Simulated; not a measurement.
# Pb2S2, r2SCAN: a self-consistent calculation at fixed positions

Program: an electronic-structure code (development build), plane waves with its own PAW datasets. The cell is strained, with displaced atoms. It was generated, and needn't be a real material.

## Input

Lengths are in Å, energies in eV and positions fractional. Keys for the starting density, mixing and convergence are left out.

```yaml
crystal:
  lattice:
    - [-3.127523, 0.000522, 3.025416]
    - [3.076213, 0.08474, 2.974107]
    - [0.084217, 6.191784, 0.085262]
  atoms:
    - { symbol: Pb, position: [0.093799, 0.972846, 0.992359] }
    - { symbol: Pb, position: [0.513038, 0.515111, 0.491108] }
    - { symbol: S, position: [0.064979, 0.005999, 0.486324] }
    - { symbol: S, position: [0.489499, 0.539498, 0.007868] }
kpoints:
  mp_grid: { grid: [4, 4, 3], shift: [0.0, 0.5, 0.5] }
magnetization:
  spin_polarized: false
scf:
  occupations: { method: fermi_dirac }
  lower_state_search: "off"
hamiltonian:
  pseudopotentials: { kind: paw }
  xc: r2scan
basis:
  ecutwfc: 500
```

## Result

- Free energy: -25655.7774 eV per cell, -6413.9444 eV per atom (its zero depends on the PAW datasets)
- Energy extrapolated to zero smearing: -25655.7774 eV per cell
- Valence electrons: 40
- k-points at the start of the run: 24
- Spin: not polarised

Electrons near each atom are the smooth valence density's integral over a sphere (radii in Å: Pb 1.40, S 1.32). The spheres may overlap, only waves up to 11 Å⁻¹ are summed, and the values aren't ionic charges.

| Atom | Electrons |
|---|---|
| Pb 1 | 11.88 |
| Pb 2 | 11.80 |
| S 3 | 5.22 |
| S 4 | 5.28 |

Long-wave Fourier components of the smooth valence density, as its integral over the cell times exp(-iG·r), in electrons:

| h k l | d, Å | Re | Im |
|---|---|---|---|
| 0 0 1 | 6.188 | 0.03 | -0.77 |
| 1 0 0 | 4.349 | -1.91 | -6.61 |
| 0 1 0 | 4.274 | 0.06 | 3.44 |
| 0 1 1 | 3.583 | 10.5 | 2.38 |
| 1 0 1 | 3.560 | 9.47 | -3.66 |
| 1 0 -1 | 3.556 | 9.21 | -5.12 |
| 0 1 -1 | 3.454 | 10.3 | 0.80 |
| 1 -1 0 | 3.101 | 18.6 | -5.28 |
| 0 0 2 | 3.094 | 20.9 | 1.79 |
| 1 1 0 | 2.999 | 19.2 | -5.99 |
| 1 -1 -1 | 2.803 | -2.01 | -2.76 |
| 1 -1 1 | 2.742 | -1.57 | -3.54 |
| 1 1 1 | 2.729 | -0.27 | -1.31 |
| 1 1 -1 | 2.669 | -0.21 | -0.65 |

This state isn't known to be the ground state.
